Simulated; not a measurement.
# Dy2Cl2O4H4, a composed functional: a self-consistent calculation at fixed positions

Program: an electronic-structure code (development build), plane waves with its own PAW datasets. The cell is strained, with displaced atoms. It was generated, and needn't be a real material.

## Input

Lengths are in Å, energies in eV and positions fractional. Keys for the starting density, mixing and convergence are left out.

```yaml
crystal:
  lattice:
    - [6.11533, -0.07839, -0.028255]
    - [-0.046141, 3.548269, 0.023897]
    - [-2.050386, 0.067155, 6.500375]
  atoms:
    - { symbol: Dy, position: [0.299446, 0.241863, 0.1101] }
    - { symbol: Dy, position: [0.694585, 0.733312, 0.89205] }
    - { symbol: Cl, position: [0.237633, 0.733813, 0.421839] }
    - { symbol: Cl, position: [0.771273, 0.251055, 0.563789] }
    - { symbol: O, position: [0.096974, 0.720742, 0.913307] }
    - { symbol: O, position: [0.902456, 0.244188, 0.103954] }
    - { symbol: H, position: [0.12531, 0.76178, 0.775994] }
    - { symbol: H, position: [0.866744, 0.254618, 0.224703] }
    - { symbol: O, position: [0.561573, 0.767481, 0.15998] }
    - { symbol: O, position: [0.456, 0.252611, 0.842638] }
    - { symbol: H, position: [0.663099, 0.767433, 0.310428] }
    - { symbol: H, position: [0.31686, 0.261672, 0.689868] }
kpoints:
  mp_grid: { grid: [3, 5, 3], shift: [0.0, 0.5, 0.5] }
magnetization:
  spin_polarized: false
scf:
  occupations: { method: methfessel_paxton, width: 0.0849 }
  lower_state_search: "off"
hamiltonian:
  pseudopotentials: { kind: paw }
  xc:
    exchange: { pbe: { weight: 1.0, kappa: 0.994, mu: 0.237 } }
    correlation: lyp
basis:
  ecutwfc: 420
```

## Result

- Free energy: -25766.5410 eV per cell, -2147.2117 eV per atom (its zero depends on the PAW datasets)
- Energy extrapolated to zero smearing: -25766.5320 eV per cell
- Valence electrons: 82
- k-points at the start of the run: 23
- Spin: not polarised

Electrons near each atom are the smooth valence density's integral over a sphere (radii in Å: Dy 1.40, Cl 1.28, O 0.95, H 0.66). The spheres may overlap, only waves up to 11 Å⁻¹ are summed, and the values aren't ionic charges.

| Atom | Electrons |
|---|---|
| Dy 1 | 17.87 |
| Dy 2 | 17.91 |
| Cl 3 | 6.25 |
| Cl 4 | 6.24 |
| O 5 | 5.85 |
| O 6 | 5.93 |
| H 7 | 0.95 |
| H 8 | 1.21 |
| O 9 | 5.88 |
| O 10 | 5.82 |
| H 11 | 0.91 |
| H 12 | 0.72 |

Long-wave Fourier components of the smooth valence density, as its integral over the cell times exp(-iG·r), in electrons:

| h k l | d, Å | Re | Im |
|---|---|---|---|
| 0 0 1 | 6.490 | 31.4 | -1.28 |
| 1 0 0 | 5.823 | -10.8 | 0.38 |
| 1 0 -1 | 5.192 | 8.66 | 0.56 |
| 1 0 1 | 3.797 | -19.5 | -0.67 |
| 0 1 0 | 3.547 | -1.43 | -0.19 |
| 1 0 -2 | 3.294 | 16.0 | 1.16 |
| 0 0 2 | 3.245 | 8.03 | 0.03 |
| 0 1 1 | 3.130 | -11.1 | -1.82 |
| 0 1 -1 | 3.096 | 9.98 | 2.55 |
| 1 -1 0 | 3.058 | 14.0 | -0.12 |
| 2 0 -1 | 3.023 | -12.2 | -2.75 |
| 1 1 0 | 3.002 | -15.3 | -1.23 |
| 1 -1 -1 | 2.969 | 13.4 | -1.77 |
| 2 0 0 | 2.911 | -16.7 | -1.15 |

This state isn't known to be the ground state.
